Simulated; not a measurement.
# HgAs2O6, PBEsol: a self-consistent calculation at fixed positions

Program: an electronic-structure code (development build), plane waves with its own PAW datasets. The cell is strained, with displaced atoms. It was generated, and needn't be a real material.

## Input

Lengths are in Å, energies in eV and positions fractional. Keys for the starting density, mixing and convergence are left out.

```yaml
crystal:
  lattice:
    - [4.980681, 0.045693, -0.102742]
    - [-2.450769, 4.302082, 0.00776]
    - [-0.105604, -0.05176, 5.152841]
  atoms:
    - { symbol: Hg, position: [0.009288, 0.972762, 0.992469] }
    - { symbol: As, position: [0.353797, 0.642569, 0.497692] }
    - { symbol: As, position: [0.699214, 0.281948, 0.522947] }
    - { symbol: O, position: [0.43017, 0.006607, 0.299154] }
    - { symbol: O, position: [0.050966, 0.415609, 0.313494] }
    - { symbol: O, position: [0.600433, 0.572572, 0.286732] }
    - { symbol: O, position: [0.007116, 0.624265, 0.714392] }
    - { symbol: O, position: [0.638544, 0.998162, 0.689719] }
    - { symbol: O, position: [0.437807, 0.432539, 0.696733] }
kpoints:
  mp_grid: { grid: [4, 4, 4], shift: [0.0, 0.0, 0.0] }
magnetization:
  spin_polarized: false
scf:
  occupations: { method: tetrahedron }
  lower_state_search: "off"
hamiltonian:
  pseudopotentials: { kind: paw }
  xc: pbesol
basis:
  ecutwfc: 420
```

## Result

- Free energy: -26650.2683 eV per cell, -2961.1409 eV per atom (its zero depends on the PAW datasets)
- Valence electrons: 86
- k-points at the start of the run: 36
- Spin: not polarised

Electrons near each atom are the smooth valence density's integral over a sphere (radii in Å: Hg 1.40, As 1.40, O 0.95). The spheres may overlap, only waves up to 11 Å⁻¹ are summed, and the values aren't ionic charges.

| Atom | Electrons |
|---|---|
| Hg 1 | 18.26 |
| As 2 | 16.85 |
| As 3 | 16.51 |
| O 4 | 5.74 |
| O 5 | 5.85 |
| O 6 | 5.64 |
| O 7 | 5.64 |
| O 8 | 6.01 |
| O 9 | 5.83 |

Long-wave Fourier components of the smooth valence density, as the integral over the cell of the density times exp(-iG·r), in electrons:

| h k l | d, Å | Re | Im |
|---|---|---|---|
| 0 0 1 | 5.149 | -18.3 | 2.33 |
| 1 0 0 | 4.347 | -2.31 | 1.89 |
| 0 1 0 | 4.324 | -1.72 | 1.38 |
| 1 -1 0 | 4.281 | -2.66 | 2.93 |
| 1 0 -1 | 3.399 | 28.7 | -4.06 |
| 0 1 -1 | 3.344 | 23.6 | 3.78 |
| 1 -1 -1 | 3.334 | 25.0 | -9.07 |
| 0 1 1 | 3.280 | 22.7 | 5.40 |
| 1 -1 1 | 3.251 | 27.1 | -9.01 |
| 1 0 1 | 3.249 | 21.0 | -0.84 |
| 0 0 2 | 2.574 | 9.14 | -1.21 |
| 1 1 0 | 2.514 | 19.6 | 5.39 |
| 2 -1 0 | 2.489 | 15.2 | -10.4 |
| 1 -2 0 | 2.475 | 11.0 | -12.3 |

This state isn't known to be the ground state.
